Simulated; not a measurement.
# Br8Pa2, r2SCAN: a self-consistent calculation at fixed positions

Program: an electronic-structure code (development build), plane waves with its own PAW datasets. The cell is disordered. It was generated, and needn't be a real material.

## Input

Lengths are in Å, energies in eV and positions fractional. Keys for the starting density, mixing and convergence are left out.

```yaml
crystal:
  lattice:
    - [5.990051, 0.003031, -0.079062]
    - [-0.072312, 6.559585, 1.398957]
    - [0.471328, -1.138897, 7.767389]
  atoms:
    - { symbol: Br, position: [0.132805, 0.75308, 0.976135] }
    - { symbol: Br, position: [0.013771, 0.711202, 0.628163] }
    - { symbol: Br, position: [0.06096, 0.465667, 0.340261] }
    - { symbol: Br, position: [0.487973, 0.041147, 0.030916] }
    - { symbol: Br, position: [0.510741, 0.428048, 0.185644] }
    - { symbol: Br, position: [0.901601, 0.869784, 0.272597] }
    - { symbol: Br, position: [0.983776, 0.236039, 0.665037] }
    - { symbol: Br, position: [0.086383, 0.291008, 0.015144] }
    - { symbol: Pa, position: [0.509678, 0.498394, 0.7456] }
    - { symbol: Pa, position: [0.438707, 0.02289, 0.478012] }
kpoints:
  mp_grid: { grid: [3, 3, 3], shift: [0.0, 0.5, 0.5] }
magnetization:
  spin_polarized: false
scf:
  occupations: { method: fermi_dirac }
  lower_state_search: "off"
hamiltonian:
  pseudopotentials: { kind: paw }
  xc: r2scan
basis:
  ecutwfc: 500
```

## Result

- Free energy: -49656.0192 eV per cell, -4965.6019 eV per atom (its zero depends on the PAW datasets)
- Energy extrapolated to zero smearing: -49655.7100 eV per cell
- Valence electrons: 82
- k-points at the start of the run: 14
- Spin: not polarised

Electrons near each atom are the smooth valence density's integral over a sphere (radii in Å: Br 1.40, Pa 1.40). The spheres may overlap, only waves up to 11 Å⁻¹ are summed, and the values aren't ionic charges.

| Atom | Electrons |
|---|---|
| Br 1 | 6.01 |
| Br 2 | 6.05 |
| Br 3 | 5.99 |
| Br 4 | 6.00 |
| Br 5 | 6.04 |
| Br 6 | 6.03 |
| Br 7 | 6.04 |
| Br 8 | 5.98 |
| Pa 9 | 9.43 |
| Pa 10 | 9.43 |

Long-wave Fourier components of the smooth valence density, as its integral over the cell times exp(-iG·r), in electrons:

| h k l | d, Å | Re | Im |
|---|---|---|---|
| 0 0 1 | 7.840 | -1.61 | 1.01 |
| 0 1 0 | 6.693 | -3.69 | -2.56 |
| 1 0 0 | 5.983 | 0.23 | -8.77 |
| 0 1 1 | 5.260 | -3.47 | -7.63 |
| 0 1 -1 | 4.936 | -3.15 | 4.10 |
| 1 0 1 | 4.870 | 0.48 | -4.42 |
| 1 0 -1 | 4.650 | -1.55 | -1.24 |
| 1 -1 0 | 4.497 | -2.24 | -4.88 |
| 1 1 0 | 4.426 | -3.58 | 5.78 |
| 1 1 1 | 3.989 | 12.5 | 9.94 |
| 0 0 2 | 3.920 | 0.94 | -5.74 |
| 1 -1 -1 | 3.913 | 4.30 | -0.20 |
| 1 -1 1 | 3.888 | 2.43 | 3.88 |
| 1 1 -1 | 3.731 | -0.11 | -7.22 |

This state isn't known to be the ground state.
